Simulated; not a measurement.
# Cl4Os, r2SCAN: a self-consistent calculation at fixed positions

Program: an electronic-structure code (development build), plane waves with its own PAW datasets. The cell is a slab in vacuum. It was generated, and needn't be a real material.

## Input

Lengths are in Å, energies in eV and positions fractional. Keys for the starting density, mixing and convergence are left out.

```yaml
crystal:
  lattice:
    - [6.744904, 0.0, 0.0]
    - [-1.568778, 6.316644, 0.0]
    - [0.0, 0.0, 13.226848]
  atoms:
    - { symbol: Cl, position: [0.147203, 0.877462, 0.085931] }
    - { symbol: Cl, position: [0.685219, 0.342769, 0.125772] }
    - { symbol: Os, position: [0.91374, 0.082618, 0.102025] }
    - { symbol: Cl, position: [0.190163, 0.388886, 0.10899] }
    - { symbol: Cl, position: [0.606414, 0.823017, 0.098786] }
kpoints:
  mp_grid: { grid: [3, 3, 1], shift: [0.5, 0.0, 0.0] }
magnetization:
  spin_polarized: true
scf:
  occupations: { method: cold, width: 0.0101 }
hamiltonian:
  pseudopotentials: { kind: paw }
  xc: r2scan
basis:
  ecutwfc: 500
```

## Result

- Free energy: -15732.1249 eV per cell, -3146.4250 eV per atom (its zero depends on the PAW datasets)
- Energy extrapolated to zero smearing: -15732.1249 eV per cell
- Valence electrons: 44
- k-points at the start of the run: 5
- Spin: collinear
- Total spin moment of the cell: about 4.0 μB

Electrons near each atom are the smooth valence density's integral over a sphere (radii in Å: Cl 1.28, Os 1.40). The spheres may overlap, only waves up to 11 Å⁻¹ are summed, and the values aren't ionic charges. The spin moments are the program's own, from other spheres that don't overlap.

| Atom | Electrons | Spin moment, μB |
|---|---|---|
| Cl 1 | 6.17 | 0.19 |
| Cl 2 | 6.09 | 0.12 |
| Os 3 | 14.27 | 2.25 |
| Cl 4 | 6.15 | 0.16 |
| Cl 5 | 6.17 | 0.18 |

Long-wave Fourier components of the smooth valence density, as its integral over the cell times exp(-iG·r), in electrons:

| h k l | d, Å | Re | Im |
|---|---|---|---|
| 0 0 1 | 13.227 | 33.6 | -25.7 |
| 0 0 2 | 6.613 | 9.91 | -36.4 |
| 1 0 0 | 6.546 | 10.4 | 5.94 |
| 0 1 0 | 6.317 | 10.7 | -6.12 |
| 1 0 1 | 5.867 | 12.6 | -1.59 |
| 1 0 -1 | 5.867 | 4.18 | 9.66 |
| 0 1 1 | 5.700 | 4.37 | -9.21 |
| 0 1 -1 | 5.700 | 13.7 | 1.43 |
| 1 -1 0 | 5.217 | 5.27 | 11.4 |
| 1 -1 1 | 4.853 | 11.0 | 6.13 |
| 1 -1 -1 | 4.853 | -2.28 | 11.7 |
| 1 0 2 | 4.652 | 9.04 | -8.86 |
| 1 0 -2 | 4.652 | -1.97 | 8.57 |
| 0 1 2 | 4.568 | -1.14 | -7.85 |

This state isn't known to be the ground state.
